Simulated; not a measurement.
# Cl2O8Tb4As2, r2SCAN: a self-consistent calculation at fixed positions

Program: an electronic-structure code (development build), plane waves with its own PAW datasets. The cell is a known structure type with other elements put in, then strained and with its atoms displaced. It was generated, and needn't be a real material.

## Input

Lengths are in Å, energies in eV and positions fractional. Keys for the starting density, mixing and convergence are left out.

```yaml
crystal:
  lattice:
    - [7.580881, -0.039135, 0.030144]
    - [-0.037496, 7.377702, -0.016847]
    - [-0.084599, -0.012052, 5.285729]
  atoms:
    - { symbol: Cl, position: [0.247991, 0.245515, 0.837055] }
    - { symbol: Cl, position: [0.765054, 0.752579, 0.16791] }
    - { symbol: O, position: [0.19093, 0.543634, 0.309433] }
    - { symbol: O, position: [0.801693, 0.037653, 0.713114] }
    - { symbol: O, position: [0.801529, 0.456191, 0.703595] }
    - { symbol: O, position: [0.206172, 0.952531, 0.306112] }
    - { symbol: Tb, position: [0.995387, 0.002115, 0.021807] }
    - { symbol: Tb, position: [0.001415, 0.498285, 0.004] }
    - { symbol: O, position: [0.447128, 0.754072, 0.653237] }
    - { symbol: O, position: [0.547896, 0.24337, 0.333643] }
    - { symbol: O, position: [0.05862, 0.753643, 0.761776] }
    - { symbol: O, position: [0.929512, 0.25074, 0.251984] }
    - { symbol: Tb, position: [0.269312, 0.243408, 0.358077] }
    - { symbol: Tb, position: [0.726899, 0.752218, 0.648664] }
    - { symbol: As, position: [0.250607, 0.745301, 0.497843] }
    - { symbol: As, position: [0.757713, 0.249294, 0.483419] }
kpoints:
  mp_grid: { grid: [3, 3, 4], shift: [0.0, 0.0, 0.5] }
magnetization:
  spin_polarized: false
scf:
  occupations: { method: fermi_dirac }
  lower_state_search: standard
hamiltonian:
  pseudopotentials: { kind: paw }
  xc: r2scan
basis:
  ecutwfc: 500
```

## Result

- Free energy: -56265.6881 eV per cell, -3516.6055 eV per atom (its zero depends on the PAW datasets)
- Energy extrapolated to zero smearing: -56265.4806 eV per cell
- Valence electrons: 168
- k-points at the start of the run: 18
- Spin: not polarised

Electrons near each atom are the smooth valence density's integral over a sphere (radii in Å: Cl 1.28, O 0.95, Tb 1.40, As 1.40). The spheres may overlap, only waves up to 11 Å⁻¹ are summed, and the values aren't ionic charges.

| Atom | Electrons |
|---|---|
| Cl 1 | 6.36 |
| Cl 2 | 6.39 |
| O 3 | 5.77 |
| O 4 | 5.71 |
| O 5 | 5.72 |
| O 6 | 5.76 |
| Tb 7 | 17.03 |
| Tb 8 | 17.02 |
| O 9 | 5.82 |
| O 10 | 5.76 |
| O 11 | 5.68 |
| O 12 | 5.81 |
| Tb 13 | 17.04 |
| Tb 14 | 17.02 |
| As 15 | 15.24 |
| As 16 | 15.02 |

Long-wave Fourier components of the smooth valence density, as its integral over the cell times exp(-iG·r), in electrons:

| h k l | d, Å | Re | Im |
|---|---|---|---|
| 1 0 0 | 7.580 | 38.0 | 0.53 |
| 0 1 0 | 7.377 | 1.43 | -0.09 |
| 1 -1 0 | 5.314 | 2.35 | 0.95 |
| 0 0 1 | 5.286 | -20.0 | -3.47 |
| 1 1 0 | 5.260 | -3.99 | -0.12 |
| 1 0 -1 | 4.361 | 59.9 | 4.18 |
| 1 0 1 | 4.311 | 9.01 | -0.78 |
| 0 1 -1 | 4.306 | 29.5 | 1.34 |
| 0 1 1 | 4.287 | -29.5 | -1.98 |
| 2 0 0 | 3.790 | -31.2 | 2.60 |
| 1 -1 -1 | 3.757 | 18.0 | -1.83 |
| 1 1 -1 | 3.750 | -16.2 | 4.50 |
| 1 -1 1 | 3.738 | 9.89 | 0.53 |
| 1 1 1 | 3.707 | -10.0 | -1.05 |

This state isn't known to be the ground state.
